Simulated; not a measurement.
# In3Y3Ge2Ru, PBE: a self-consistent calculation at fixed positions

Program: an electronic-structure code (development build), plane waves with its own PAW datasets. The cell is a known structure type with other elements put in, then strained and with its atoms displaced. It was generated, and needn't be a real material.

## Input

Lengths are in Å, energies in eV and positions fractional. Keys for the starting density, mixing and convergence are left out.

```yaml
crystal:
  lattice:
    - [7.465751, -0.024557, -0.002718]
    - [-0.024557, 7.444652, 0.025477]
    - [-0.001626, 0.015241, 4.488847]
  atoms:
    - { symbol: In, position: [0.210727, 0.959637, 0.539583] }
    - { symbol: In, position: [0.78211, 0.784017, 0.436784] }
    - { symbol: In, position: [0.004367, 0.276472, 0.50185] }
    - { symbol: "Y", position: [0.555916, 0.014719, 0.998193] }
    - { symbol: "Y", position: [0.398489, 0.369256, 0.977485] }
    - { symbol: "Y", position: [0.996084, 0.596119, 0.007651] }
    - { symbol: Ge, position: [0.385618, 0.681509, 0.503865] }
    - { symbol: Ge, position: [0.673319, 0.331218, 0.503233] }
    - { symbol: Ru, position: [0.031576, 0.002954, 0.959317] }
kpoints:
  mp_grid: { grid: [3, 3, 4], shift: [0.5, 0.0, 0.0] }
magnetization:
  spin_polarized: false
scf:
  occupations: { method: fermi_dirac }
  lower_state_search: "off"
hamiltonian:
  pseudopotentials: { kind: paw }
  xc: pbe
basis:
  ecutwfc: 420
```

## Result

- Free energy: -42806.4122 eV per cell, -4756.2680 eV per atom (its zero depends on the PAW datasets)
- Energy extrapolated to zero smearing: -42806.2844 eV per cell
- Valence electrons: 116
- k-points at the start of the run: 19
- Spin: not polarised

Electrons near each atom are the smooth valence density's integral over a sphere (radii in Å: In 1.40, Y 1.40, Ge 1.40, Ru 1.40). The spheres may overlap, only waves up to 11 Å⁻¹ are summed, and the values aren't ionic charges.

| Atom | Electrons |
|---|---|
| In 1 | 11.81 |
| In 2 | 11.46 |
| In 3 | 11.55 |
| Y 4 | 8.79 |
| Y 5 | 8.86 |
| Y 6 | 8.81 |
| Ge 7 | 12.77 |
| Ge 8 | 12.80 |
| Ru 9 | 15.02 |

Long-wave Fourier components of the smooth valence density, as its integral over the cell times exp(-iG·r), in electrons:

| h k l | d, Å | Re | Im |
|---|---|---|---|
| 1 0 0 | 7.466 | 8.46 | -2.27 |
| 0 1 0 | 7.444 | 9.98 | 0.61 |
| 1 -1 0 | 5.289 | 5.79 | -5.20 |
| 1 1 0 | 5.254 | 16.5 | -7.47 |
| 0 0 1 | 4.489 | -17.3 | 3.26 |
| 0 1 1 | 3.856 | 13.1 | 0.19 |
| 1 0 -1 | 3.848 | -0.18 | -7.06 |
| 1 0 1 | 3.846 | 13.3 | -4.24 |
| 0 1 -1 | 3.833 | 5.28 | -7.53 |
| 2 0 0 | 3.733 | 11.9 | -1.54 |
| 0 2 0 | 3.722 | -2.02 | 10.8 |
| 1 -1 -1 | 3.431 | 5.24 | -6.77 |
| 1 1 1 | 3.420 | -11.2 | 33.7 |
| 1 -1 1 | 3.413 | 10.1 | -6.20 |

This state isn't known to be the ground state.
